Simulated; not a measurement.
# SnCd2N2H4, PBE: a self-consistent calculation at fixed positions

Program: an electronic-structure code (development build), plane waves with its own PAW datasets. The cell is a known structure type with other elements put in, at an estimated volume. It was generated, and needn't be a real material.

## Input

Lengths are in Å, energies in eV and positions fractional. Keys for the starting density, mixing and convergence are left out.

```yaml
crystal:
  lattice:
    - [0.0, 3.614803, 0.0]
    - [5.949006, -1.807402, 0.0]
    - [1.518989, 0.0, -5.399294]
  atoms:
    - { symbol: Sn, position: [0.0, 0.0, 0.0] }
    - { symbol: Cd, position: [0.8812, 0.7624, 0.7537] }
    - { symbol: Cd, position: [0.1188, 0.2376, 0.2463] }
    - { symbol: "N", position: [0.6067, 0.2134, 0.7706] }
    - { symbol: "N", position: [0.3933, 0.7866, 0.2294] }
    - { symbol: H, position: [0.61, 0.22, 0.566] }
    - { symbol: H, position: [0.39, 0.78, 0.434] }
    - { symbol: H, position: [0.701, 0.402, 0.7762] }
    - { symbol: H, position: [0.299, 0.598, 0.2238] }
kpoints:
  mp_grid: { grid: [5, 3, 4], shift: [0.5, 0.5, 0.0] }
magnetization:
  spin_polarized: false
scf:
  occupations: { method: gaussian, width: 0.2192 }
  lower_state_search: "off"
hamiltonian:
  pseudopotentials: { kind: paw }
  xc: pbe
basis:
  ecutwfc: 420
```

## Result

- Free energy: -23358.7662 eV per cell, -2595.4185 eV per atom (its zero depends on the PAW datasets)
- Energy extrapolated to zero smearing: -23358.7234 eV per cell
- Valence electrons: 68
- k-points at the start of the run: 31
- Spin: not polarised

Electrons near each atom are the smooth valence density's integral over a sphere (radii in Å: Sn 1.40, Cd 1.40, N 1.02, H 0.66). The spheres may overlap, only waves up to 11 Å⁻¹ are summed, and the values aren't ionic charges.

| Atom | Electrons |
|---|---|
| Sn 1 | 12.82 |
| Cd 2 | 19.00 |
| Cd 3 | 19.00 |
| N 4 | 5.00 |
| N 5 | 5.00 |
| H 6 | 0.78 |
| H 7 | 0.78 |
| H 8 | 0.81 |
| H 9 | 0.81 |

Long-wave Fourier components of the smooth valence density, as its integral over the cell times exp(-iG·r), in electrons:

| h k l | d, Å | Re | Im |
|---|---|---|---|
| 0 1 0 | 5.727 | 15.5 | 0.00 |
| 0 0 1 | 5.399 | 12.2 | 0.00 |
| 0 1 1 | 4.599 | -12.6 | 0.00 |
| 0 1 -1 | 3.486 | 29.7 | 0.00 |
| 1 0 0 | 3.447 | 23.3 | 0.00 |
| 1 -1 0 | 3.447 | 23.3 | 0.00 |
| 1 0 1 | 3.019 | -15.2 | 0.00 |
| 1 -1 -1 | 3.019 | -15.2 | 0.00 |
| 0 2 1 | 2.872 | 5.26 | 0.00 |
| 0 2 0 | 2.863 | -24.5 | 0.00 |
| 1 0 -1 | 2.804 | 30.9 | 0.00 |
| 1 -1 1 | 2.804 | 30.9 | 0.00 |
| 0 1 2 | 2.745 | 4.72 | 0.00 |
| 0 0 2 | 2.700 | -23.9 | 0.00 |

This state isn't known to be the ground state.
